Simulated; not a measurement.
# Br4GaK2, PBEsol: a self-consistent calculation at fixed positions

Program: an electronic-structure code (development build), plane waves with its own PAW datasets. The cell is a known structure type with other elements put in, at an estimated volume. It was generated, and needn't be a real material.

## Input

Lengths are in Å, energies in eV and positions fractional. Keys for the starting density, mixing and convergence are left out.

```yaml
crystal:
  lattice:
    - [7.377966, 0.0, 0.0]
    - [0.0, 7.377966, 0.0]
    - [0.0, 0.0, 4.290951]
  atoms:
    - { symbol: Br, position: [0.23323, 0.23323, 0.0] }
    - { symbol: Br, position: [0.76677, 0.23323, 0.0] }
    - { symbol: Br, position: [0.76677, 0.76677, 0.0] }
    - { symbol: Br, position: [0.23323, 0.76677, 0.0] }
    - { symbol: Ga, position: [0.0, 0.0, 0.0] }
    - { symbol: K, position: [0.5, 0.0, 0.5] }
    - { symbol: K, position: [0.0, 0.5, 0.5] }
kpoints:
  mp_grid: { grid: [3, 3, 4], shift: [0.5, 0.5, 0.0] }
magnetization:
  spin_polarized: false
scf:
  occupations: { method: fermi_dirac }
  lower_state_search: "off"
hamiltonian:
  pseudopotentials: { kind: paw }
  xc: pbesol
basis:
  ecutwfc: 420
```

## Result

- Free energy: -17728.8626 eV per cell, -2532.6947 eV per atom (its zero depends on the PAW datasets)
- Energy extrapolated to zero smearing: -17728.8193 eV per cell
- Valence electrons: 59
- k-points at the start of the run: 9
- Spin: not polarised

Electrons near each atom are the smooth valence density's integral over a sphere (radii in Å: Br 1.40, Ga 1.40, K 1.40). The spheres may overlap, only waves up to 11 Å⁻¹ are summed, and the values aren't ionic charges.

| Atom | Electrons |
|---|---|
| Br 1 | 6.12 |
| Br 2 | 6.12 |
| Br 3 | 6.12 |
| Br 4 | 6.12 |
| Ga 5 | 12.08 |
| K 6 | 7.82 |
| K 7 | 7.82 |

Long-wave Fourier components of the smooth valence density, as its integral over the cell times exp(-iG·r), in electrons:

| h k l | d, Å | Re | Im |
|---|---|---|---|
| 0 1 0 | 7.378 | 14.5 | 0.00 |
| 1 0 0 | 7.378 | 14.5 | 0.00 |
| 1 1 0 | 5.217 | -2.75 | 0.00 |
| 1 -1 0 | 5.217 | -2.75 | 0.00 |
| 0 0 1 | 4.291 | 16.1 | 0.00 |
| 0 1 1 | 3.709 | 11.6 | 0.00 |
| 0 1 -1 | 3.709 | 11.6 | 0.00 |
| 1 0 1 | 3.709 | 11.6 | 0.00 |
| 1 0 -1 | 3.709 | 11.6 | 0.00 |
| 0 2 0 | 3.689 | 6.34 | 0.00 |
| 2 0 0 | 3.689 | 6.34 | 0.00 |
| 1 1 1 | 3.314 | 20.5 | 0.00 |
| 1 1 -1 | 3.314 | 20.5 | 0.00 |
| 1 -1 1 | 3.314 | 20.5 | 0.00 |

This state isn't known to be the ground state.
